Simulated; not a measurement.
# NTlH4, a composed functional: a self-consistent calculation at fixed positions

Program: an electronic-structure code (development build), plane waves with its own PAW datasets. The cell is a known structure type with other elements put in, at an estimated volume. It was generated, and needn't be a real material.

## Input

Lengths are in Å, energies in eV and positions fractional. Keys for the starting density, mixing and convergence are left out.

```yaml
crystal:
  lattice:
    - [3.949112, 0.0, 0.0]
    - [0.0, 3.949112, 0.0]
    - [0.0, 0.0, 3.949112]
  atoms:
    - { symbol: "N", position: [0.0, 0.0, 0.0] }
    - { symbol: Tl, position: [0.5, 0.5, 0.5] }
    - { symbol: H, position: [0.148, 0.148, 0.148] }
    - { symbol: H, position: [0.148, 0.852, 0.852] }
    - { symbol: H, position: [0.852, 0.852, 0.148] }
    - { symbol: H, position: [0.852, 0.148, 0.852] }
kpoints:
  mp_grid: { grid: [5, 5, 5], shift: [0.5, 0.5, 0.5] }
magnetization:
  spin_polarized: false
scf:
  occupations: { method: cold, width: 0.287 }
  lower_state_search: "off"
hamiltonian:
  pseudopotentials: { kind: paw }
  xc: { exchange: { slater: 0.83, rpbe: 0.17 }, correlation: pbesol }
basis:
  ecutwfc: 420
```

## Result

- Free energy: -11568.9210 eV per cell, -1928.1535 eV per atom (its zero depends on the PAW datasets)
- Energy extrapolated to zero smearing: -11568.9242 eV per cell
- Valence electrons: 22
- k-points at the start of the run: 10
- Spin: not polarised

Electrons near each atom are the smooth valence density's integral over a sphere (radii in Å: N 1.02, Tl 1.40, H 0.66). The spheres may overlap, only waves up to 11 Å⁻¹ are summed, and the values aren't ionic charges.

| Atom | Electrons |
|---|---|
| N 1 | 5.70 |
| Tl 2 | 11.29 |
| H 3 | 0.95 |
| H 4 | 0.95 |
| H 5 | 0.95 |
| H 6 | 0.95 |

Long-wave Fourier components of the smooth valence density, as its integral over the cell times exp(-iG·r), in electrons:

| h k l | d, Å | Re | Im |
|---|---|---|---|
| 0 0 1 | 3.949 | -3.22 | 0.00 |
| 0 1 0 | 3.949 | -3.22 | 0.00 |
| 1 0 0 | 3.949 | -3.22 | 0.00 |
| 0 1 1 | 2.792 | 10.3 | 0.00 |
| 0 1 -1 | 2.792 | 10.3 | 0.00 |
| 1 0 1 | 2.792 | 10.3 | 0.00 |
| 1 0 -1 | 2.792 | 10.3 | 0.00 |
| 1 1 0 | 2.792 | 10.3 | 0.00 |
| 1 -1 0 | 2.792 | 10.3 | 0.00 |
| 1 1 1 | 2.280 | -1.73 | 0.83 |
| 1 1 -1 | 2.280 | -1.73 | -0.83 |
| 1 -1 1 | 2.280 | -1.73 | -0.83 |
| 1 -1 -1 | 2.280 | -1.73 | 0.83 |
| 0 0 2 | 1.975 | 5.53 | 0.00 |

This state isn't known to be the ground state.
